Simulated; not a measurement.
# CH2F2, LDA: a self-consistent calculation at fixed positions

Program: an electronic-structure code (development build), plane waves with its own PAW datasets. The system is an isolated atom, molecule or cluster in a periodic box.

## Input

Lengths are in Å, energies in eV and positions fractional. Keys for the starting density, mixing and convergence are left out.

```yaml
crystal:
  lattice:
    - [11.697078, 0.0, 0.0]
    - [0.0, 11.168537, 0.0]
    - [0.0, 0.0, 11.342777]
  atoms:
    - { symbol: C, position: [0.503078825, 0.519324075, 0.4964286] }
    - { symbol: H, position: [0.487019796, 0.429741871, 0.517145592] }
    - { symbol: F, position: [0.589676344, 0.527544398, 0.423140475] }
    - { symbol: H, position: [0.522118946, 0.570258129, 0.576859525] }
    - { symbol: F, position: [0.410323656, 0.562411454, 0.446902495] }
kpoints:
  mp_grid: { grid: [1, 1, 1], shift: [0.0, 0.0, 0.0] }
magnetization:
  spin_polarized: false
scf:
  occupations: { method: fixed }
  lower_state_search: "off"
hamiltonian:
  pseudopotentials: { kind: paw }
  xc: lda
basis:
  ecutwfc: 420
```

## Result

- Free energy: -1860.3939 eV per cell, -372.0788 eV per atom (its zero depends on the PAW datasets)
- Valence electrons: 20
- k-points at the start of the run: 1
- Spin: not polarised

Electrons near each atom are the smooth valence density's integral over a sphere (radii in Å: C 1.06, H 0.66, F 0.96). The spheres may overlap, only waves up to 11 Å⁻¹ are summed, and the values aren't ionic charges.

| Atom | Electrons |
|---|---|
| C 1 | 5.63 |
| H 2 | 0.95 |
| F 3 | 6.88 |
| H 4 | 0.88 |
| F 5 | 6.88 |

Long-wave Fourier components of the smooth valence density, as its integral over the cell times exp(-iG·r), in electrons:

| h k l | d, Å | Re | Im |
|---|---|---|---|
| 1 0 0 | 11.697 | -17.3 | 0.12 |
| 0 0 1 | 11.343 | -18.2 | -5.12 |
| 0 1 0 | 11.168 | -18.6 | 4.33 |
| 1 0 1 | 8.143 | 16.2 | 4.29 |
| 1 0 -1 | 8.143 | 15.3 | -4.06 |
| 1 1 0 | 8.078 | 16.8 | -3.98 |
| 1 -1 0 | 8.078 | 15.5 | 3.30 |
| 0 1 1 | 7.958 | 18.2 | 0.92 |
| 0 1 -1 | 7.958 | 15.7 | -8.74 |
| 1 1 1 | 6.580 | -17.0 | -0.75 |
| 1 1 -1 | 6.580 | -13.8 | 7.51 |
| 1 -1 1 | 6.580 | -13.5 | -6.95 |
| 1 -1 -1 | 6.580 | -14.6 | 0.57 |
| 2 0 0 | 5.848 | 10.5 | -0.22 |

This state isn't known to be the ground state.
